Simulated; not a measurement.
# Ti4O12Th2, PBE +U: a self-consistent calculation at fixed positions

Program: an electronic-structure code (development build), plane waves with its own PAW datasets. The cell matches entry 2310475 of the Crystallography Open Database, at 0.971 times its volume per atom.

## Input

Lengths are in Å, energies in eV and positions fractional. Keys for the starting density, mixing and convergence are left out.

```yaml
crystal:
  lattice:
    - [8.22337239, 1.8932257, -6.10281107]
    - [4.86277794, -1.8932257, 0.0]
    - [1.5021835, 1.8932257, 6.10281107]
  atoms:
    - { symbol: Ti, position: [0.21375, 0.822, 0.60825] }
    - { symbol: Ti, position: [0.71375, 0.822, 0.10825] }
    - { symbol: Ti, position: [0.28625, 0.178, 0.89175] }
    - { symbol: Ti, position: [0.78625, 0.178, 0.39175] }
    - { symbol: O, position: [0.4435, 0.298, 0.8545] }
    - { symbol: O, position: [0.9435, 0.298, 0.3545] }
    - { symbol: O, position: [0.0565, 0.702, 0.6455] }
    - { symbol: O, position: [0.5565, 0.702, 0.1455] }
    - { symbol: Th, position: [0.0, 0.0, 0.0] }
    - { symbol: Th, position: [0.5, 0.0, 0.5] }
    - { symbol: O, position: [0.33, 0.974, 0.644] }
    - { symbol: O, position: [0.83, 0.974, 0.144] }
    - { symbol: O, position: [0.17, 0.026, 0.856] }
    - { symbol: O, position: [0.67, 0.026, 0.356] }
    - { symbol: O, position: [0.2715, 0.66, 0.3885] }
    - { symbol: O, position: [0.7715, 0.66, 0.8885] }
    - { symbol: O, position: [0.2285, 0.34, 0.1115] }
    - { symbol: O, position: [0.7285, 0.34, 0.6115] }
kpoints:
  mp_grid: { grid: [3, 5, 3], shift: [0.5, 0.0, 0.0] }
magnetization:
  spin_polarized: true
scf:
  occupations: { method: fermi_dirac }
hamiltonian:
  pseudopotentials: { kind: paw }
  xc: pbe
  hubbard:
    projectors: all-electron-ortho-atomic
    sites: [{ species: Ti, l: d, u_eff: 1.29 }]
basis:
  ecutwfc: 420
```

## Result

- Free energy: -43300.0187 eV per cell, -2405.5566 eV per atom (its zero depends on the PAW datasets)
- Energy extrapolated to zero smearing: -43300.0187 eV per cell
- Valence electrons: 144
- k-points at the start of the run: 23
- Spin: collinear, with every site's spin moment under 0.01 μB

Electrons near each atom are the smooth valence density's integral over a sphere (radii in Å: Ti 1.40, O 0.95, Th 1.40). The spheres may overlap, only waves up to 11 Å⁻¹ are summed, and the values aren't ionic charges.

| Atom | Electrons |
|---|---|
| Ti 1 | 12.35 |
| Ti 2 | 12.35 |
| Ti 3 | 12.35 |
| Ti 4 | 12.35 |
| O 5 | 5.77 |
| O 6 | 5.77 |
| O 7 | 5.77 |
| O 8 | 5.77 |
| Th 9 | 8.66 |
| Th 10 | 8.66 |
| O 11 | 5.80 |
| O 12 | 5.80 |
| O 13 | 5.80 |
| O 14 | 5.80 |
| O 15 | 5.81 |
| O 16 | 5.81 |
| O 17 | 5.81 |
| O 18 | 5.81 |

Long-wave Fourier components of the smooth valence density, as its integral over the cell times exp(-iG·r), in electrons:

| h k l | d, Å | Re | Im |
|---|---|---|---|
| 1 0 -1 | 6.103 | -26.0 | 0.00 |
| 2 1 0 | 4.722 | 14.9 | 0.00 |
| 1 1 1 | 4.260 | -15.2 | 0.00 |
| 1 0 1 | 3.460 | 26.7 | 0.00 |
| 0 1 0 | 3.460 | 26.7 | 0.00 |
| 3 1 -1 | 3.365 | 39.9 | 0.00 |
| 2 0 0 | 3.300 | -32.5 | 0.00 |
| 1 1 -1 | 3.300 | -32.5 | 0.00 |
| 2 0 -2 | 3.051 | 12.1 | 0.00 |
| 0 1 2 | 2.898 | 34.3 | 0.00 |
| 0 0 2 | 2.785 | 6.80 | 0.00 |
| 1 -1 -1 | 2.785 | 6.80 | 0.00 |
| 3 0 -1 | 2.550 | -9.60 | 0.00 |
| 2 1 -2 | 2.550 | -9.60 | 0.00 |

This state isn't known to be the ground state.
